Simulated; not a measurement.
# BiRb3Br6, a composed functional: a self-consistent calculation at fixed positions

Program: an electronic-structure code (development build), plane waves with its own PAW datasets. The cell is a known structure type with other elements put in, then strained and with its atoms displaced. It was generated, and needn't be a real material.

## Input

Lengths are in Å, energies in eV and positions fractional. Keys for the starting density, mixing and convergence are left out.

```yaml
crystal:
  lattice:
    - [0.039424, 5.685507, 5.648233]
    - [5.901529, 0.073966, 5.613691]
    - [5.887306, 5.636742, 0.08819]
  atoms:
    - { symbol: Bi, position: [0.977023, 0.995658, 0.02275] }
    - { symbol: Rb, position: [0.498794, 0.467133, 0.525229] }
    - { symbol: Rb, position: [0.239058, 0.229752, 0.295225] }
    - { symbol: Rb, position: [0.750625, 0.736292, 0.713749] }
    - { symbol: Br, position: [0.27232, 0.723063, 0.269314] }
    - { symbol: Br, position: [0.224908, 0.766324, 0.74961] }
    - { symbol: Br, position: [0.69918, 0.240001, 0.782953] }
    - { symbol: Br, position: [0.763443, 0.21012, 0.308007] }
    - { symbol: Br, position: [0.23774, 0.227552, 0.757786] }
    - { symbol: Br, position: [0.739968, 0.802325, 0.173898] }
kpoints:
  mp_grid: { grid: [3, 3, 3], shift: [0.5, 0.0, 0.0] }
magnetization:
  spin_polarized: false
scf:
  occupations: { method: fermi_dirac }
  lower_state_search: "off"
hamiltonian:
  pseudopotentials: { kind: paw }
  xc: { exchange: rpw86, correlation: pbe }
basis:
  ecutwfc: 420
```

## Result

- Free energy: -39310.9624 eV per cell, -3931.0962 eV per atom (its zero depends on the PAW datasets)
- Energy extrapolated to zero smearing: -39310.9624 eV per cell
- Valence electrons: 84
- k-points at the start of the run: 14
- Spin: not polarised

Electrons near each atom are the smooth valence density's integral over a sphere (radii in Å: Bi 1.40, Rb 1.40, Br 1.40). The spheres may overlap, only waves up to 11 Å⁻¹ are summed, and the values aren't ionic charges.

| Atom | Electrons |
|---|---|
| Bi 1 | 12.68 |
| Rb 2 | 7.71 |
| Rb 3 | 7.41 |
| Rb 4 | 7.41 |
| Br 5 | 6.09 |
| Br 6 | 6.06 |
| Br 7 | 6.14 |
| Br 8 | 6.09 |
| Br 9 | 6.14 |
| Br 10 | 6.20 |

Long-wave Fourier components of the smooth valence density, as its integral over the cell times exp(-iG·r), in electrons:

| h k l | d, Å | Re | Im |
|---|---|---|---|
| 1 1 1 | 6.650 | 4.77 | 0.19 |
| 1 0 0 | 6.591 | 4.46 | 1.46 |
| 0 1 0 | 6.532 | 9.86 | -1.32 |
| 0 0 1 | 6.511 | 2.86 | 0.48 |
| 0 1 1 | 5.875 | 16.8 | -0.10 |
| 1 0 1 | 5.623 | 15.3 | 1.21 |
| 1 1 0 | 5.586 | 16.0 | 5.28 |
| 1 1 2 | 4.071 | 16.5 | 5.59 |
| 1 2 1 | 4.067 | 17.6 | 4.88 |
| 1 -1 0 | 4.053 | 18.3 | 1.14 |
| 1 0 -1 | 4.029 | 17.1 | 5.82 |
| 2 1 1 | 4.007 | 18.1 | 0.02 |
| 0 1 -1 | 3.920 | 17.6 | 6.94 |
| 1 2 2 | 3.532 | 0.33 | -2.38 |

This state isn't known to be the ground state.
